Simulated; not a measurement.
# O6Ti2B2, r2SCAN: a self-consistent calculation at fixed positions

Program: an electronic-structure code (development build), plane waves with its own PAW datasets. The cell matches entry 8103469 of the Crystallography Open Database, at 1.018 times its volume per atom.

## Input

Lengths are in Å, energies in eV and positions fractional. Keys for the starting density, mixing and convergence are left out.

```yaml
crystal:
  lattice:
    - [2.350456, 4.071109, 0.0]
    - [-2.350456, 4.071109, 0.0]
    - [0.0, -2.714069, 5.013646]
  atoms:
    - { symbol: O, position: [0.95163, 0.25, 0.75] }
    - { symbol: O, position: [0.54837, 0.95163, 0.75] }
    - { symbol: O, position: [0.25, 0.54837, 0.75] }
    - { symbol: O, position: [0.04837, 0.75, 0.25] }
    - { symbol: O, position: [0.45163, 0.04837, 0.25] }
    - { symbol: O, position: [0.75, 0.45163, 0.25] }
    - { symbol: Ti, position: [0.0, 0.0, 0.0] }
    - { symbol: Ti, position: [0.5, 0.5, 0.5] }
    - { symbol: B, position: [0.25, 0.25, 0.75] }
    - { symbol: B, position: [0.75, 0.75, 0.25] }
kpoints:
  mp_grid: { grid: [5, 5, 4], shift: [0.0, 0.0, 0.0] }
magnetization:
  spin_polarized: false
scf:
  occupations: { method: tetrahedron }
  lower_state_search: "off"
hamiltonian:
  pseudopotentials: { kind: paw }
  xc: r2scan
basis:
  ecutwfc: 500
```

## Result

- Free energy: -8745.3876 eV per cell, -874.5388 eV per atom (its zero depends on the PAW datasets)
- Valence electrons: 66
- k-points at the start of the run: 33
- Spin: not polarised

Electrons near each atom are the smooth valence density's integral over a sphere (radii in Å: O 0.95, Ti 1.40, B 1.15). The spheres may overlap, only waves up to 11 Å⁻¹ are summed, and the values aren't ionic charges.

| Atom | Electrons |
|---|---|
| O 1 | 5.92 |
| O 2 | 5.92 |
| O 3 | 5.92 |
| O 4 | 5.92 |
| O 5 | 5.92 |
| O 6 | 5.92 |
| Ti 7 | 11.18 |
| Ti 8 | 11.18 |
| B 9 | 4.98 |
| B 10 | 4.98 |

Long-wave Fourier components of the smooth valence density, as its integral over the cell times exp(-iG·r), in electrons:

| h k l | d, Å | Re | Im |
|---|---|---|---|
| 0 1 -1 | 3.580 | 9.33 | 0.00 |
| 1 1 0 | 3.580 | 9.33 | 0.00 |
| 1 0 -1 | 3.580 | 9.33 | 0.00 |
| 1 1 -2 | 2.762 | 18.9 | 0.00 |
| 0 1 1 | 2.762 | 18.9 | 0.00 |
| 1 0 1 | 2.762 | 18.9 | 0.00 |
| 0 0 2 | 2.507 | -13.1 | 0.00 |
| 1 2 -1 | 2.350 | 2.37 | 0.00 |
| 1 -1 0 | 2.350 | 2.37 | 0.00 |
| 2 1 -1 | 2.350 | 2.37 | 0.00 |
| 1 2 -2 | 2.128 | 16.5 | 0.00 |
| 1 2 0 | 2.128 | -16.5 | 0.00 |
| 1 -1 1 | 2.128 | -16.5 | 0.00 |
| 1 -1 -1 | 2.128 | 16.5 | 0.00 |

This state isn't known to be the ground state.
